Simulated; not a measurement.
# LaH2, PBE: a self-consistent calculation at fixed positions

Program: an electronic-structure code (development build), plane waves with its own PAW datasets. The cell is strained, with displaced atoms. It was generated, and needn't be a real material.

## Input

Lengths are in Å, energies in eV and positions fractional. Keys for the starting density, mixing and convergence are left out.

```yaml
crystal:
  lattice:
    - [0.024996, 2.864694, 2.87374]
    - [2.853797, 0.023642, 2.875094]
    - [2.865158, 2.87741, 0.012281]
  atoms:
    - { symbol: La, position: [0.017008, 0.968412, 0.01063] }
    - { symbol: H, position: [0.256534, 0.174134, 0.267323] }
    - { symbol: H, position: [0.748656, 0.721082, 0.747211] }
kpoints:
  mp_grid: { grid: [6, 6, 5], shift: [0.0, 0.5, 0.0] }
magnetization:
  spin_polarized: false
scf:
  occupations: { method: fermi_dirac }
  lower_state_search: "off"
hamiltonian:
  pseudopotentials: { kind: paw }
  xc: pbe
basis:
  ecutwfc: 420
```

## Result

- Free energy: -6283.6777 eV per cell, -2094.5592 eV per atom (its zero depends on the PAW datasets)
- Energy extrapolated to zero smearing: -6283.6593 eV per cell
- Valence electrons: 13
- k-points at the start of the run: 90
- Spin: not polarised

Electrons near each atom are the smooth valence density's integral over a sphere (radii in Å: La 1.40, H 0.66). The spheres may overlap, only waves up to 11 Å⁻¹ are summed, and the values aren't ionic charges.

| Atom | Electrons |
|---|---|
| La 1 | 8.15 |
| H 2 | 0.66 |
| H 3 | 0.66 |

Long-wave Fourier components of the smooth valence density, as its integral over the cell times exp(-iG·r), in electrons:

| h k l | d, Å | Re | Im |
|---|---|---|---|
| 1 1 1 | 3.324 | 4.54 | 0.10 |
| 0 0 1 | 3.305 | 4.49 | -0.30 |
| 0 1 0 | 3.287 | 4.71 | 0.98 |
| 1 0 0 | 3.285 | 4.49 | -0.48 |
| 1 1 0 | 2.868 | 2.31 | -0.12 |
| 1 0 1 | 2.859 | 2.18 | -0.55 |
| 0 1 1 | 2.847 | 2.23 | 0.06 |
| 1 1 2 | 2.030 | 2.51 | 0.16 |
| 2 1 1 | 2.029 | 2.49 | 0.12 |
| 1 2 1 | 2.025 | 2.29 | 0.89 |
| 0 1 -1 | 2.021 | 2.36 | 0.75 |
| 1 0 -1 | 2.016 | 2.47 | -0.03 |
| 1 -1 0 | 2.005 | 2.30 | -0.76 |
| 2 2 1 | 1.734 | 0.80 | 0.16 |

This state isn't known to be the ground state.
